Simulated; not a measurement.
# Er4Li4Sn4, r2SCAN: a self-consistent calculation at fixed positions

Program: an electronic-structure code (development build), plane waves with its own PAW datasets. The cell is a known structure type with other elements put in, at an estimated volume. It was generated, and needn't be a real material.

## Input

Lengths are in Å, energies in eV and positions fractional. Keys for the starting density, mixing and convergence are left out.

```yaml
crystal:
  lattice:
    - [4.34038684, 0.0, 7.23837777]
    - [0.0, 4.34038684, 0.0]
    - [4.34038684, 0.0, -7.23837777]
  atoms:
    - { symbol: Er, position: [0.0, 0.0, 0.0] }
    - { symbol: Er, position: [0.5, 0.0, 0.5] }
    - { symbol: Er, position: [0.25, 0.5, 0.25] }
    - { symbol: Er, position: [0.75, 0.5, 0.75] }
    - { symbol: Li, position: [0.0795, 0.0, 0.4205] }
    - { symbol: Li, position: [0.5795, 0.0, 0.9205] }
    - { symbol: Li, position: [0.1705, 0.5, 0.8295] }
    - { symbol: Li, position: [0.6705, 0.5, 0.3295] }
    - { symbol: Sn, position: [0.3595, 0.0, 0.1405] }
    - { symbol: Sn, position: [0.8595, 0.0, 0.6405] }
    - { symbol: Sn, position: [0.3905, 0.5, 0.6095] }
    - { symbol: Sn, position: [0.8905, 0.5, 0.1095] }
kpoints:
  mp_grid: { grid: [3, 4, 3], shift: [0.0, 0.5, 0.0] }
magnetization:
  spin_polarized: true
scf:
  occupations: { method: gaussian, width: 0.0334 }
hamiltonian:
  pseudopotentials: { kind: paw }
  xc: r2scan
basis:
  ecutwfc: 500
```

## Result

- Free energy: -73369.5517 eV per cell, -6114.1293 eV per atom (its zero depends on the PAW datasets)
- Energy extrapolated to zero smearing: -73369.5497 eV per cell
- Valence electrons: 156
- k-points at the start of the run: 18 (the crystal's symmetry wasn't imposed)
- Spin: collinear
- Total spin moment of the cell: about 12.7 μB

Electrons near each atom are the smooth valence density's integral over a sphere (radii in Å: Er 1.40, Li 1.40, Sn 1.40). The spheres may overlap, only waves up to 11 Å⁻¹ are summed, and the values aren't ionic charges. The spin moments are the program's own, from other spheres that don't overlap.

| Atom | Electrons | Spin moment, μB |
|---|---|---|
| Er 1 | 20.37 | 3.02 |
| Er 2 | 20.37 | 3.02 |
| Er 3 | 20.37 | 3.02 |
| Er 4 | 20.37 | 3.02 |
| Li 5 | 2.48 | 0.05 |
| Li 6 | 2.48 | 0.05 |
| Li 7 | 2.48 | 0.05 |
| Li 8 | 2.48 | 0.05 |
| Sn 9 | 12.73 | -0.06 |
| Sn 10 | 12.73 | -0.06 |
| Sn 11 | 12.73 | -0.06 |
| Sn 12 | 12.73 | -0.06 |

Long-wave Fourier components of the smooth valence density, as its integral over the cell times exp(-iG·r), in electrons:

| h k l | d, Å | Re | Im |
|---|---|---|---|
| 1 0 -1 | 7.238 | 84.5 | 0.00 |
| 0 0 2 | 3.722 | 0.00 | -31.2 |
| 1 1 -1 | 3.722 | 0.00 | -31.2 |
| 1 -1 -1 | 3.722 | 0.00 | -31.2 |
| 2 0 0 | 3.722 | 0.00 | 31.2 |
| 2 0 -2 | 3.619 | 25.7 | 0.00 |
| 1 1 1 | 3.069 | 17.9 | 0.00 |
| 1 -1 1 | 3.069 | 17.8 | 0.00 |
| 0 1 2 | 2.826 | 52.7 | 0.00 |
| 0 1 -2 | 2.826 | 52.7 | 0.00 |
| 2 1 0 | 2.826 | 52.7 | 0.00 |
| 2 -1 0 | 2.826 | 52.7 | 0.00 |
| 1 0 -3 | 2.780 | 0.00 | 18.2 |
| 2 1 -2 | 2.780 | 0.00 | -18.2 |

This state isn't known to be the ground state. An open f shell has many self-consistent states, and a run often ends in a higher one.
